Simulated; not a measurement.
# TeN2Mn2, ωPBEh: a self-consistent calculation at fixed positions

Program: an electronic-structure code (development build), plane waves with its own PAW datasets. The cell is a known structure type with other elements put in, then strained and with its atoms displaced. It was generated, and needn't be a real material.

## Input

Lengths are in Å, energies in eV and positions fractional. Keys for the starting density, mixing and convergence are left out.

```yaml
crystal:
  lattice:
    - [0.040443, 3.589029, -0.056307]
    - [3.592924, 0.040443, -0.003385]
    - [1.822036, 1.903752, -5.7409]
  atoms:
    - { symbol: Te, position: [0.108364, 0.023793, 0.981898] }
    - { symbol: "N", position: [0.360641, 0.761516, 0.470291] }
    - { symbol: "N", position: [0.76673, 0.218683, 0.444937] }
    - { symbol: Mn, position: [0.347135, 0.278303, 0.324876], spin: 4.5 }
    - { symbol: Mn, position: [0.735958, 0.703636, 0.667954], spin: -4.5 }
kpoints:
  mp_grid: { grid: [3, 3, 2], shift: [0, 0, 0] }
magnetization:
  spin_polarized: true
scf:
  occupations: { method: fermi_dirac }
hamiltonian:
  pseudopotentials: { kind: paw }
  xc: wpbeh
basis:
  ecutwfc: 420
```

## Result

The hybrid ran on the mesh above. Its free energy and density were then corrected to a 5×5×3 mesh, by adding the change that a PBE run showed between the two meshes.

- Free energy: -15544.1994 eV per cell, -3108.8399 eV per atom (its zero depends on the PAW datasets)
- Valence electrons: 56
- k-points at the start of the run: 10
- Spin: collinear
- Total spin moment of the cell: about -6.0 μB

Electrons near each atom are the smooth valence density's integral over a sphere (radii in Å: Te 1.40, N 1.02, Mn 1.40). The spheres may overlap, only waves up to 11 Å⁻¹ are summed, and the values aren't ionic charges. The spin moments are the program's own, from other spheres that don't overlap.

| Atom | Electrons | Spin moment, μB |
|---|---|---|
| Te 1 | 14.07 | 0.53 |
| N 2 | 4.84 | 0.56 |
| N 3 | 4.86 | 0.64 |
| Mn 4 | 15.12 | -3.13 |
| Mn 5 | 14.36 | -3.59 |

Long-wave Fourier components of the smooth valence density, as its integral over the cell times exp(-iG·r), in electrons:

| h k l | d, Å | Re | Im |
|---|---|---|---|
| 0 0 1 | 5.709 | -7.86 | -1.14 |
| 1 0 1 | 3.453 | -2.76 | -2.56 |
| 0 1 1 | 3.428 | -7.51 | -2.22 |
| 0 1 0 | 3.425 | 6.22 | -1.76 |
| 1 0 0 | 3.392 | -1.19 | -3.78 |
| 0 0 2 | 2.854 | 3.33 | 4.83 |
| 1 0 2 | 2.652 | 23.0 | -7.97 |
| 0 1 2 | 2.614 | 27.2 | 3.39 |
| 0 1 -1 | 2.611 | 25.8 | -1.45 |
| 1 0 -1 | 2.571 | 24.3 | -11.6 |
| 1 1 1 | 2.567 | 17.0 | -7.85 |
| 1 -1 0 | 2.510 | 18.9 | -7.11 |
| 1 1 2 | 2.362 | 10.5 | -3.25 |
| 1 1 0 | 2.321 | -4.79 | -3.95 |

This state isn't known to be the ground state.
